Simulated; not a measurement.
# Si3S3I3, a composed functional: a self-consistent calculation at fixed positions

Program: an electronic-structure code (development build), plane waves with its own PAW datasets. The cell is a known structure type with other elements put in, then strained and with its atoms displaced. It was generated, and needn't be a real material.

## Input

Lengths are in Å, energies in eV and positions fractional. Keys for the starting density, mixing and convergence are left out.

```yaml
crystal:
  lattice:
    - [5.012073, 8.997964, 0.061253]
    - [-5.279023, 9.152088, 0.027171]
    - [0.013265, 0.01987, 3.947311]
  atoms:
    - { symbol: Si, position: [0.818082, 0.366651, 0.484975] }
    - { symbol: Si, position: [0.373036, 0.82155, 0.520809] }
    - { symbol: Si, position: [0.815347, 0.822843, 0.491127] }
    - { symbol: S, position: [0.173623, 0.197539, 0.500824] }
    - { symbol: S, position: [0.193048, 0.633268, 0.497959] }
    - { symbol: S, position: [0.626289, 0.188247, 0.472339] }
    - { symbol: I, position: [0.52518, 0.979635, 0.025981] }
    - { symbol: I, position: [0.984105, 0.49471, 0.979848] }
    - { symbol: I, position: [0.49757, 0.520382, 0.029674] }
kpoints:
  mp_grid: { grid: [2, 2, 5], shift: [0.5, 0.0, 0.0] }
magnetization:
  spin_polarized: false
scf:
  occupations: { method: fermi_dirac }
  lower_state_search: "off"
hamiltonian:
  pseudopotentials: { kind: paw }
  xc: { exchange: r2scan, correlation: pbe }
basis:
  ecutwfc: 500
```

## Result

- Free energy: -27203.6124 eV per cell, -3022.6236 eV per atom (its zero depends on the PAW datasets)
- Energy extrapolated to zero smearing: -27203.4487 eV per cell
- Valence electrons: 81
- k-points at the start of the run: 10
- Spin: not polarised

Electrons near each atom are the smooth valence density's integral over a sphere (radii in Å: Si 1.40, S 1.32, I 1.40). The spheres may overlap, only waves up to 11 Å⁻¹ are summed, and the values aren't ionic charges.

| Atom | Electrons |
|---|---|
| Si 1 | 2.38 |
| Si 2 | 2.36 |
| Si 3 | 2.37 |
| S 4 | 4.85 |
| S 5 | 4.85 |
| S 6 | 4.85 |
| I 7 | 14.92 |
| I 8 | 14.91 |
| I 9 | 14.90 |

Long-wave Fourier components of the smooth valence density, as its integral over the cell times exp(-iG·r), in electrons:

| h k l | d, Å | Re | Im |
|---|---|---|---|
| 1 1 0 | 9.072 | -14.6 | -1.00 |
| 0 1 0 | 9.065 | -15.0 | 0.71 |
| 1 0 0 | 8.837 | -14.7 | 1.32 |
| 1 2 0 | 5.283 | -19.9 | 4.94 |
| 2 1 0 | 5.147 | -19.7 | -5.16 |
| 1 -1 0 | 5.144 | -19.4 | 5.75 |
| 2 2 0 | 4.536 | 29.9 | 5.75 |
| 0 2 0 | 4.533 | 29.2 | -3.77 |
| 2 0 0 | 4.418 | 29.9 | -6.54 |
| 0 0 1 | 3.947 | 20.2 | -3.41 |
| 1 1 1 | 3.633 | -11.6 | -6.56 |
| 0 1 -1 | 3.620 | -11.8 | 6.18 |
| 1 0 1 | 3.619 | -11.0 | 10.7 |
| 0 1 1 | 3.618 | -12.0 | 3.67 |

This state isn't known to be the ground state.
